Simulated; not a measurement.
# Ge4Ni2Tb2, PBE +U: a self-consistent calculation at fixed positions

Program: an electronic-structure code (development build), plane waves with its own PAW datasets. The cell matches entry 1539635 of the Crystallography Open Database, at 0.962 times its volume per atom.

## Input

Lengths are in Å, energies in eV and positions fractional. Keys for the starting density, mixing and convergence are left out.

```yaml
crystal:
  lattice:
    - [2.03221059, 8.09281724, 0.0]
    - [2.03221059, -8.09281724, 0.0]
    - [0.0, 0.0, -3.98842301]
  atoms:
    - { symbol: Ge, position: [0.4508, 0.5492, 0.75] }
    - { symbol: Ge, position: [0.5492, 0.4508, 0.25] }
    - { symbol: Ge, position: [0.7482, 0.2518, 0.75] }
    - { symbol: Ge, position: [0.2518, 0.7482, 0.25] }
    - { symbol: Ni, position: [0.3167, 0.6833, 0.75], spin: 2.0 }
    - { symbol: Ni, position: [0.6833, 0.3167, 0.25], spin: -2.0 }
    - { symbol: Tb, position: [0.105, 0.895, 0.75], spin: 6.0 }
    - { symbol: Tb, position: [0.895, 0.105, 0.25], spin: -6.0 }
kpoints:
  mp_grid: { grid: [5, 5, 5], shift: [0.0, 0.0, 0.0] }
magnetization:
  spin_polarized: true
scf:
  occupations: { method: fermi_dirac }
hamiltonian:
  pseudopotentials: { kind: paw }
  xc: pbe
  hubbard:
    projectors: all-electron-ortho-atomic
    sites: [{ species: Tb, l: f, u_eff: 3.34 }]
basis:
  ecutwfc: 420
```

## Result

- Free energy: -48751.1054 eV per cell, -6093.8882 eV per atom (its zero depends on the PAW datasets)
- Energy extrapolated to zero smearing: -48751.0615 eV per cell
- Valence electrons: 130
- k-points at the start of the run: 63 (the crystal's symmetry wasn't imposed)
- Spin: collinear
- Total spin moment of the cell: about 0.0 μB

Electrons near each atom are the smooth valence density's integral over a sphere (radii in Å: Ge 1.40, Ni 1.38, Tb 1.40). The spheres may overlap, only waves up to 11 Å⁻¹ are summed, and the values aren't ionic charges. The spin moments are the program's own, from other spheres that don't overlap.

| Atom | Electrons | Spin moment, μB |
|---|---|---|
| Ge 1 | 13.30 | 0.01 |
| Ge 2 | 13.30 | -0.01 |
| Ge 3 | 13.45 | 0.00 |
| Ge 4 | 13.45 | 0.00 |
| Ni 5 | 18.37 | 0.00 |
| Ni 6 | 18.37 | 0.00 |
| Tb 7 | 16.80 | 6.03 |
| Tb 8 | 16.80 | -6.03 |

Long-wave Fourier components of the smooth valence density, as its integral over the cell times exp(-iG·r), in electrons:

| h k l | d, Å | Re | Im |
|---|---|---|---|
| 1 -1 0 | 8.093 | -19.2 | 0.00 |
| 2 -2 0 | 4.046 | 1.88 | 0.00 |
| 0 1 0 | 3.942 | -11.9 | 0.00 |
| 1 0 0 | 3.942 | -11.9 | 0.00 |
| 1 -1 1 | 3.578 | -8.61 | 0.00 |
| 1 -1 -1 | 3.578 | 8.61 | 0.00 |
| 1 -2 0 | 3.246 | 5.87 | 0.00 |
| 2 -1 0 | 3.246 | 5.87 | 0.00 |
| 2 -2 1 | 2.841 | 18.3 | 0.00 |
| 2 -2 -1 | 2.841 | -18.3 | 0.00 |
| 0 1 1 | 2.804 | -24.4 | 0.00 |
| 0 1 -1 | 2.804 | 24.4 | 0.00 |
| 1 0 1 | 2.804 | 24.4 | 0.00 |
| 1 0 -1 | 2.804 | -24.4 | 0.00 |

This state isn't known to be the ground state. An open f shell has many self-consistent states, and a run often ends in a higher one.
